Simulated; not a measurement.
# LaB, PBEsol: a self-consistent calculation at fixed positions

Program: an electronic-structure code (development build), plane waves with its own PAW datasets. The cell is a known structure type with other elements put in, then strained and with its atoms displaced. It was generated, and needn't be a real material.

## Input

Lengths are in Å, energies in eV and positions fractional. Keys for the starting density, mixing and convergence are left out.

```yaml
crystal:
  lattice:
    - [0.000122, 2.865489, 3.041382]
    - [2.792796, 0.070709, 2.970794]
    - [2.884441, 2.886547, -0.020936]
  atoms:
    - { symbol: La, position: [0.021314, 0.996378, 0.001442] }
    - { symbol: B, position: [0.446747, 0.483654, 0.562289] }
kpoints:
  mp_grid: { grid: [5, 6, 5], shift: [0.5, 0.5, 0.5] }
magnetization:
  spin_polarized: false
scf:
  occupations: { method: fermi_dirac }
  lower_state_search: "off"
hamiltonian:
  pseudopotentials: { kind: paw }
  xc: pbesol
basis:
  ecutwfc: 420
```

## Result

- Free energy: -6312.6752 eV per cell, -3156.3376 eV per atom (its zero depends on the PAW datasets)
- Energy extrapolated to zero smearing: -6312.6095 eV per cell
- Valence electrons: 14
- k-points at the start of the run: 75
- Spin: not polarised

Electrons near each atom are the smooth valence density's integral over a sphere (radii in Å: La 1.40, B 1.15). The spheres may overlap, only waves up to 11 Å⁻¹ are summed, and the values aren't ionic charges.

| Atom | Electrons |
|---|---|
| La 1 | 8.22 |
| B 2 | 2.37 |

Long-wave Fourier components of the smooth valence density, as its integral over the cell times exp(-iG·r), in electrons:

| h k l | d, Å | Re | Im |
|---|---|---|---|
| 0 0 1 | 3.395 | 3.34 | 0.61 |
| 1 1 1 | 3.364 | 3.12 | -0.65 |
| 1 0 0 | 3.357 | 3.21 | -1.20 |
| 0 1 0 | 3.253 | 3.02 | -0.05 |
| 1 1 0 | 3.015 | 5.20 | 0.18 |
| 1 0 1 | 2.839 | 4.77 | -0.57 |
| 0 1 1 | 2.836 | 4.76 | -0.34 |
| 1 0 -1 | 2.099 | 2.02 | 0.10 |
| 2 1 1 | 2.086 | 2.02 | -0.25 |
| 0 1 -1 | 2.049 | 1.93 | 0.25 |
| 1 1 2 | 2.040 | 1.89 | -0.34 |
| 1 2 1 | 2.034 | 1.93 | -0.09 |
| 1 -1 0 | 1.975 | 1.68 | -0.12 |
| 2 1 0 | 1.817 | 0.77 | -0.39 |

This state isn't known to be the ground state.
